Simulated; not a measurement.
# Pt6Hf2, PBE: a self-consistent calculation at fixed positions

Program: an electronic-structure code (development build), plane waves with its own PAW datasets. The cell is a known structure type with other elements put in, at an estimated volume. It was generated, and needn't be a real material.

## Input

Lengths are in Å, energies in eV and positions fractional. Keys for the starting density, mixing and convergence are left out.

```yaml
crystal:
  lattice:
    - [5.861599, 0.0, 0.0]
    - [-2.9308, 5.076295, 0.0]
    - [0.0, 0.0, 4.751329]
  atoms:
    - { symbol: Pt, position: [0.829, 0.658, 0.25] }
    - { symbol: Pt, position: [0.171, 0.829, 0.75] }
    - { symbol: Pt, position: [0.342, 0.171, 0.25] }
    - { symbol: Pt, position: [0.171, 0.342, 0.75] }
    - { symbol: Pt, position: [0.829, 0.171, 0.25] }
    - { symbol: Pt, position: [0.658, 0.829, 0.75] }
    - { symbol: Hf, position: [0.3333, 0.6667, 0.25] }
    - { symbol: Hf, position: [0.6666, 0.3333, 0.75] }
kpoints:
  mp_grid: { grid: [4, 4, 4], shift: [0.0, 0.0, 0.5] }
magnetization:
  spin_polarized: false
scf:
  occupations: { method: fermi_dirac }
  lower_state_search: "off"
hamiltonian:
  pseudopotentials: { kind: paw }
  xc: pbe
basis:
  ecutwfc: 420
```

## Result

- Free energy: -106588.5438 eV per cell, -13323.5680 eV per atom (its zero depends on the PAW datasets)
- Energy extrapolated to zero smearing: -106588.4731 eV per cell
- Valence electrons: 160
- k-points at the start of the run: 14
- Spin: not polarised

Electrons near each atom are the smooth valence density's integral over a sphere (radii in Å: Pt 1.40, Hf 1.40). The spheres may overlap, only waves up to 11 Å⁻¹ are summed, and the values aren't ionic charges.

| Atom | Electrons |
|---|---|
| Pt 1 | 16.95 |
| Pt 2 | 16.95 |
| Pt 3 | 16.95 |
| Pt 4 | 16.95 |
| Pt 5 | 16.95 |
| Pt 6 | 16.95 |
| Hf 7 | 23.90 |
| Hf 8 | 23.90 |

Long-wave Fourier components of the smooth valence density, as its integral over the cell times exp(-iG·r), in electrons:

| h k l | d, Å | Re | Im |
|---|---|---|---|
| 0 1 0 | 5.076 | -9.96 | 0.00 |
| 1 0 0 | 5.076 | -9.97 | -0.01 |
| 1 -1 0 | 5.076 | -9.97 | -0.01 |
| 0 1 1 | 3.469 | 10.1 | 0.00 |
| 0 1 -1 | 3.469 | -10.1 | 0.00 |
| 1 0 1 | 3.469 | -10.1 | -0.01 |
| 1 0 -1 | 3.469 | 10.1 | 0.01 |
| 1 -1 1 | 3.469 | 10.1 | 0.01 |
| 1 -1 -1 | 3.469 | -10.1 | -0.01 |
| 1 1 0 | 2.931 | 13.0 | 0.01 |
| 1 -2 0 | 2.931 | 13.0 | 0.01 |
| 2 -1 0 | 2.931 | 13.0 | 0.02 |
| 0 2 0 | 2.538 | -42.4 | 0.00 |
| 2 0 0 | 2.538 | -42.3 | -0.01 |

This state isn't known to be the ground state.
